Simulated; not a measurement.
# Pt2Pb2, HSE06: a self-consistent calculation at fixed positions

Program: an electronic-structure code (development build), plane waves with its own PAW datasets. The cell is a known structure type with other elements put in, at an estimated volume. It was generated, and needn't be a real material.

## Input

Lengths are in Å, energies in eV and positions fractional. Keys for the starting density, mixing and convergence are left out.

```yaml
crystal:
  lattice:
    - [4.330948, 0.0, 0.0]
    - [-2.165474, 3.750712, 0.0]
    - [0.0, 0.0, 5.510291]
  atoms:
    - { symbol: Pt, position: [0.0, 0.0, 0.0] }
    - { symbol: Pt, position: [0.0, 0.0, 0.5] }
    - { symbol: Pb, position: [0.33333, 0.66667, 0.25] }
    - { symbol: Pb, position: [0.66666, 0.33333, 0.75] }
kpoints:
  mp_grid: { grid: [3, 3, 2], shift: [0, 0, 0] }
magnetization:
  spin_polarized: false
scf:
  occupations: { method: fermi_dirac }
hamiltonian:
  pseudopotentials: { kind: paw }
  xc: hse06
basis:
  ecutwfc: 420
```

## Result

The hybrid ran on the mesh above. Its free energy and density were then corrected to a 5×5×3 mesh, by adding the change that a PBE run showed between the two meshes.

- Free energy: -48871.9946 eV per cell, -12217.9986 eV per atom (its zero depends on the PAW datasets)
- Valence electrons: 64
- k-points at the start of the run: 6
- Spin: not polarised

Electrons near each atom are the smooth valence density's integral over a sphere (radii in Å: Pt 1.40, Pb 1.40). The spheres may overlap, only waves up to 11 Å⁻¹ are summed, and the values aren't ionic charges.

| Atom | Electrons |
|---|---|
| Pt 1 | 17.07 |
| Pt 2 | 17.07 |
| Pb 3 | 12.04 |
| Pb 4 | 12.04 |

Long-wave Fourier components of the smooth valence density, as its integral over the cell times exp(-iG·r), in electrons:

| h k l | d, Å | Re | Im |
|---|---|---|---|
| 1 0 0 | 3.751 | 16.8 | 0.00 |
| 1 -1 0 | 3.751 | 16.8 | 0.00 |
| 0 1 0 | 3.751 | 16.8 | 0.00 |
| 1 0 1 | 3.101 | -13.3 | 0.00 |
| 1 0 -1 | 3.101 | 13.3 | 0.00 |
| 1 -1 1 | 3.101 | 13.3 | 0.00 |
| 1 -1 -1 | 3.101 | -13.3 | 0.00 |
| 0 1 1 | 3.101 | 13.3 | 0.00 |
| 0 1 -1 | 3.101 | -13.3 | 0.00 |
| 0 0 2 | 2.755 | 6.35 | 0.00 |
| 1 0 2 | 2.220 | 20.3 | 0.00 |
| 1 0 -2 | 2.220 | 20.3 | 0.00 |
| 1 -1 2 | 2.220 | 20.3 | 0.00 |
| 1 -1 -2 | 2.220 | 20.3 | 0.00 |

This state isn't known to be the ground state.
